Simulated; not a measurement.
# Cu2Y2B2, a composed functional: a self-consistent calculation at fixed positions

Program: an electronic-structure code (development build), plane waves with its own PAW datasets. The cell is a known structure type with other elements put in, then strained and with its atoms displaced. It was generated, and needn't be a real material.

## Input

Lengths are in Å, energies in eV and positions fractional. Keys for the starting density, mixing and convergence are left out.

```yaml
crystal:
  lattice:
    - [3.926777, 0.003577, -0.007876]
    - [-1.960291, 3.469586, -0.006544]
    - [-0.014145, -0.021738, 7.030942]
  atoms:
    - { symbol: Cu, position: [0.307641, 0.63752, 0.256579], spin: 1.0 }
    - { symbol: Cu, position: [0.801559, 0.32864, 0.789803], spin: 1.0 }
    - { symbol: "Y", position: [0.047966, 0.013237, 0.036715] }
    - { symbol: "Y", position: [0.968617, 0.010732, 0.483287] }
    - { symbol: B, position: [0.275346, 0.644406, 0.720619] }
    - { symbol: B, position: [0.580541, 0.247348, 0.258271] }
kpoints:
  mp_grid: { grid: [3, 3, 2], shift: [0, 0, 0] }
magnetization:
  spin_polarized: true
scf:
  occupations: { method: cold, width: 0.2075 }
hamiltonian:
  pseudopotentials: { kind: paw }
  xc:
    exchange: pbe
    correlation: pbe
    exx: { coeff: 0.371, omega: 0.261 }
basis:
  ecutwfc: 420
```

## Result

The hybrid ran on the mesh above. Its free energy and density were then corrected to a 5×5×3 mesh, by adding the change that a PBE run showed between the two meshes.

- Free energy: -21262.5808 eV per cell, -3543.7635 eV per atom (its zero depends on the PAW datasets)
- Valence electrons: 66
- k-points at the start of the run: 10
- Spin: collinear
- Total spin moment of the cell: about 0.5 μB

Electrons near each atom are the smooth valence density's integral over a sphere (radii in Å: Cu 1.40, Y 1.40, B 1.15). The spheres may overlap, only waves up to 11 Å⁻¹ are summed, and the values aren't ionic charges. The spin moments are the program's own, from other spheres that don't overlap.

| Atom | Electrons | Spin moment, μB |
|---|---|---|
| Cu 1 | 18.96 | 0.03 |
| Cu 2 | 19.01 | 0.03 |
| Y 3 | 9.00 | 0.02 |
| Y 4 | 8.89 | 0.02 |
| B 5 | 2.80 | 0.04 |
| B 6 | 2.72 | 0.13 |

Long-wave Fourier components of the smooth valence density, as its integral over the cell times exp(-iG·r), in electrons:

| h k l | d, Å | Re | Im |
|---|---|---|---|
| 0 0 1 | 7.031 | 2.88 | -3.74 |
| 0 0 2 | 3.515 | -21.1 | 6.83 |
| 0 1 0 | 3.471 | -6.28 | -3.22 |
| 1 0 0 | 3.421 | 9.37 | -1.28 |
| 1 -1 0 | 3.415 | -13.0 | 11.0 |
| 0 1 -1 | 3.120 | -22.4 | -4.00 |
| 0 1 1 | 3.105 | 19.8 | -3.81 |
| 1 0 -1 | 3.084 | 26.9 | -7.57 |
| 1 -1 -1 | 3.073 | -16.0 | 5.18 |
| 1 -1 1 | 3.071 | 9.74 | -12.8 |
| 1 0 1 | 3.068 | -24.3 | 10.9 |
| 0 1 -2 | 2.478 | 17.2 | 4.41 |
| 0 1 2 | 2.462 | 27.0 | -4.49 |
| 1 0 -2 | 2.459 | 15.2 | 0.68 |

This state isn't known to be the ground state.
